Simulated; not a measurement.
# HoGa2, a composed functional: a self-consistent calculation at fixed positions

Program: an electronic-structure code (development build), plane waves with its own PAW datasets. The cell is a known structure type with other elements put in, then strained and with its atoms displaced. It was generated, and needn't be a real material.

## Input

Lengths are in Å, energies in eV and positions fractional. Keys for the starting density, mixing and convergence are left out.

```yaml
crystal:
  lattice:
    - [4.300893, -0.059858, -0.124556]
    - [-2.202285, 3.637691, 0.107719]
    - [-0.122019, 0.051402, 4.239288]
  atoms:
    - { symbol: Ho, position: [0.980025, 0.972227, 0.022351] }
    - { symbol: Ga, position: [0.319871, 0.681564, 0.520946] }
    - { symbol: Ga, position: [0.705655, 0.364491, 0.487634] }
kpoints:
  mp_grid: { grid: [5, 5, 4], shift: [0.5, 0.0, 0.0] }
magnetization:
  spin_polarized: false
scf:
  occupations: { method: fermi_dirac }
  lower_state_search: "off"
hamiltonian:
  pseudopotentials: { kind: paw }
  xc: { exchange: slater, correlation: lyp }
basis:
  ecutwfc: 420
```

## Result

- Free energy: -18357.5342 eV per cell, -6119.1781 eV per atom (its zero depends on the PAW datasets)
- Energy extrapolated to zero smearing: -18357.1794 eV per cell
- Valence electrons: 47
- k-points at the start of the run: 51
- Spin: not polarised

Electrons near each atom are the smooth valence density's integral over a sphere (radii in Å: Ho 1.40, Ga 1.40). The spheres may overlap, only waves up to 11 Å⁻¹ are summed, and the values aren't ionic charges.

| Atom | Electrons |
|---|---|
| Ho 1 | 18.90 |
| Ga 2 | 12.30 |
| Ga 3 | 12.32 |

Long-wave Fourier components of the smooth valence density, as its integral over the cell times exp(-iG·r), in electrons:

| h k l | d, Å | Re | Im |
|---|---|---|---|
| 0 0 1 | 4.233 | -4.93 | -1.74 |
| 1 -1 0 | 3.735 | 3.33 | -1.55 |
| 1 0 0 | 3.646 | 8.09 | 2.49 |
| 0 1 0 | 3.606 | 4.14 | 4.22 |
| 1 -1 -1 | 2.891 | 25.2 | 2.31 |
| 1 0 -1 | 2.814 | 16.9 | 3.17 |
| 0 1 1 | 2.777 | 20.6 | -0.91 |
| 1 -1 1 | 2.718 | 21.0 | -2.04 |
| 1 0 1 | 2.714 | 20.2 | -1.02 |
| 0 1 -1 | 2.714 | 22.7 | 2.61 |
| 2 -1 0 | 2.147 | 24.1 | 0.56 |
| 1 -2 0 | 2.122 | 23.9 | 0.76 |
| 0 0 2 | 2.116 | 23.7 | -3.54 |
| 1 1 0 | 2.074 | 22.8 | -0.16 |

This state isn't known to be the ground state.
